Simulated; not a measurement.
# C2Pt4P8, a composed functional: a self-consistent calculation at fixed positions

Program: an electronic-structure code (development build), plane waves with its own PAW datasets. The cell is a known structure type with other elements put in, at an estimated volume. It was generated, and needn't be a real material.

## Input

Lengths are in Å, energies in eV and positions fractional. Keys for the starting density, mixing and convergence are left out.

```yaml
crystal:
  lattice:
    - [-4.966215, 0.0, 0.0]
    - [2.483108, 0.0, 9.06515]
    - [2.483108, 4.571332, 0.0]
  atoms:
    - { symbol: C, position: [0.625, 0.25, 0.25] }
    - { symbol: C, position: [0.375, 0.75, 0.75] }
    - { symbol: Pt, position: [0.00541, 0.01082, 0.25] }
    - { symbol: Pt, position: [0.24459, 0.48918, 0.25] }
    - { symbol: Pt, position: [0.99459, 0.98918, 0.75] }
    - { symbol: Pt, position: [0.75541, 0.51082, 0.75] }
    - { symbol: P, position: [0.32329, 0.13734, 0.63626] }
    - { symbol: P, position: [0.81405, 0.13734, 0.86374] }
    - { symbol: P, position: [0.04969, 0.36266, 0.86374] }
    - { symbol: P, position: [0.31297, 0.36266, 0.63626] }
    - { symbol: P, position: [0.67671, 0.86266, 0.36374] }
    - { symbol: P, position: [0.18595, 0.86266, 0.13626] }
    - { symbol: P, position: [0.95031, 0.63734, 0.13626] }
    - { symbol: P, position: [0.68703, 0.63734, 0.36374] }
kpoints:
  mp_grid: { grid: [4, 2, 4], shift: [0.0, 0.0, 0.0] }
magnetization:
  spin_polarized: false
scf:
  occupations: { method: gaussian, width: 0.0395 }
  lower_state_search: "off"
hamiltonian:
  pseudopotentials: { kind: paw }
  xc: { exchange: slater, correlation: lyp }
basis:
  ecutwfc: 420
```

## Result

- Free energy: -54710.0406 eV per cell, -3907.8600 eV per atom (its zero depends on the PAW datasets)
- Energy extrapolated to zero smearing: -54710.0347 eV per cell
- Valence electrons: 120
- k-points at the start of the run: 14
- Spin: not polarised

Electrons near each atom are the smooth valence density's integral over a sphere (radii in Å: C 1.06, Pt 1.40, P 1.39). The spheres may overlap, only waves up to 11 Å⁻¹ are summed, and the values aren't ionic charges.

| Atom | Electrons |
|---|---|
| C 1 | 2.97 |
| C 2 | 2.97 |
| Pt 3 | 18.11 |
| Pt 4 | 18.11 |
| Pt 5 | 18.11 |
| Pt 6 | 18.11 |
| P 7 | 5.87 |
| P 8 | 5.87 |
| P 9 | 5.87 |
| P 10 | 5.87 |
| P 11 | 5.87 |
| P 12 | 5.87 |
| P 13 | 5.87 |
| P 14 | 5.87 |

Long-wave Fourier components of the smooth valence density, as its integral over the cell times exp(-iG·r), in electrons:

| h k l | d, Å | Re | Im |
|---|---|---|---|
| 0 2 0 | 4.533 | 46.0 | 0.00 |
| 1 0 0 | 4.243 | 27.1 | 0.00 |
| 1 0 -1 | 4.243 | 27.1 | 0.00 |
| 1 -1 -1 | 4.243 | -27.1 | 0.00 |
| 1 -1 0 | 4.243 | 27.1 | 0.00 |
| 0 1 -1 | 4.082 | -3.44 | 0.00 |
| 0 1 1 | 4.082 | 3.44 | 0.00 |
| 1 1 0 | 3.538 | 19.5 | 0.00 |
| 1 1 -1 | 3.538 | -19.5 | 0.00 |
| 1 -2 -1 | 3.538 | 19.5 | 0.00 |
| 1 -2 0 | 3.538 | 19.5 | 0.00 |
| 1 -3 -1 | 2.789 | -29.3 | 0.00 |
| 1 2 0 | 2.789 | 29.3 | 0.00 |
| 1 2 -1 | 2.789 | 29.3 | 0.00 |

This state isn't known to be the ground state.
